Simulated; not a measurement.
# Ni2Cr4O8, PBE +U: a self-consistent calculation at fixed positions

Program: an electronic-structure code (development build), plane waves with its own PAW datasets. The cell matches entry 9012445 of the Crystallography Open Database, at 0.966 times its volume per atom.

## Input

Lengths are in Å, energies in eV and positions fractional. Keys for the starting density, mixing and convergence are left out.

```yaml
crystal:
  lattice:
    - [0.0, 4.10131703, 4.10131703]
    - [4.10131703, 0.0, 4.10131703]
    - [4.10131703, 4.10131703, 0.0]
  atoms:
    - { symbol: Ni, position: [0.0, 0.0, 0.0], spin: 2.0 }
    - { symbol: Ni, position: [0.25, 0.25, 0.25], spin: 2.0 }
    - { symbol: Cr, position: [0.625, 0.625, 0.625], spin: 3.0 }
    - { symbol: Cr, position: [0.125, 0.625, 0.625], spin: 3.0 }
    - { symbol: Cr, position: [0.625, 0.625, 0.125], spin: 3.0 }
    - { symbol: Cr, position: [0.625, 0.125, 0.625], spin: 3.0 }
    - { symbol: O, position: [0.385, 0.385, 0.385] }
    - { symbol: O, position: [0.405, 0.865, 0.865] }
    - { symbol: O, position: [0.385, 0.385, 0.845] }
    - { symbol: O, position: [0.865, 0.405, 0.865] }
    - { symbol: O, position: [0.845, 0.385, 0.385] }
    - { symbol: O, position: [0.865, 0.865, 0.865] }
    - { symbol: O, position: [0.385, 0.845, 0.385] }
    - { symbol: O, position: [0.865, 0.865, 0.405] }
kpoints:
  mp_grid: { grid: [4, 4, 4], shift: [0.0, 0.0, 0.0] }
magnetization:
  spin_polarized: true
scf:
  occupations: { method: fermi_dirac }
hamiltonian:
  pseudopotentials: { kind: paw }
  xc: pbe
  hubbard:
    projectors: all-electron-ortho-atomic
    sites: [{ species: Ni, l: d, u_eff: 1.04 }]
basis:
  ecutwfc: 420
```

## Result

- Free energy: -29731.5360 eV per cell, -2123.6811 eV per atom (its zero depends on the PAW datasets)
- Energy extrapolated to zero smearing: -29731.4776 eV per cell
- Valence electrons: 140
- k-points at the start of the run: 36 (the crystal's symmetry wasn't imposed)
- Spin: collinear
- Total spin moment of the cell: about 2.0 μB

Electrons near each atom are the smooth valence density's integral over a sphere (radii in Å: Ni 1.38, Cr 1.40, O 0.95). The spheres may overlap, only waves up to 11 Å⁻¹ are summed, and the values aren't ionic charges. The spin moments are the program's own, from other spheres that don't overlap.

| Atom | Electrons | Spin moment, μB |
|---|---|---|
| Ni 1 | 18.02 | -1.34 |
| Ni 2 | 18.02 | -1.34 |
| Cr 3 | 14.32 | 2.21 |
| Cr 4 | 14.33 | -2.22 |
| Cr 5 | 14.32 | 2.21 |
| Cr 6 | 14.33 | 2.21 |
| O 7 | 5.78 | -0.06 |
| O 8 | 5.77 | -0.05 |
| O 9 | 5.78 | -0.04 |
| O 10 | 5.78 | -0.06 |
| O 11 | 5.77 | -0.05 |
| O 12 | 5.78 | -0.04 |
| O 13 | 5.78 | -0.06 |
| O 14 | 5.78 | -0.06 |

Long-wave Fourier components of the smooth valence density, as its integral over the cell times exp(-iG·r), in electrons:

| h k l | d, Å | Re | Im |
|---|---|---|---|
| 0 0 1 | 4.736 | -3.45 | 3.44 |
| 0 1 0 | 4.736 | -3.42 | 3.42 |
| 1 0 0 | 4.736 | -3.42 | 3.42 |
| 1 1 1 | 4.736 | -3.44 | -3.45 |
| 0 1 1 | 4.101 | 0.00 | -0.02 |
| 1 0 1 | 4.101 | 0.00 | 0.02 |
| 0 1 -1 | 2.900 | 27.1 | 0.03 |
| 1 0 -1 | 2.900 | 27.1 | 0.03 |
| 1 1 2 | 2.900 | 27.0 | -0.07 |
| 1 2 1 | 2.900 | 27.1 | -0.03 |
| 1 -1 0 | 2.900 | 27.1 | 0.00 |
| 2 1 1 | 2.900 | 27.1 | -0.03 |
| 0 1 2 | 2.473 | 23.0 | 22.9 |
| 0 2 1 | 2.473 | 23.0 | 23.0 |

This state isn't known to be the ground state.
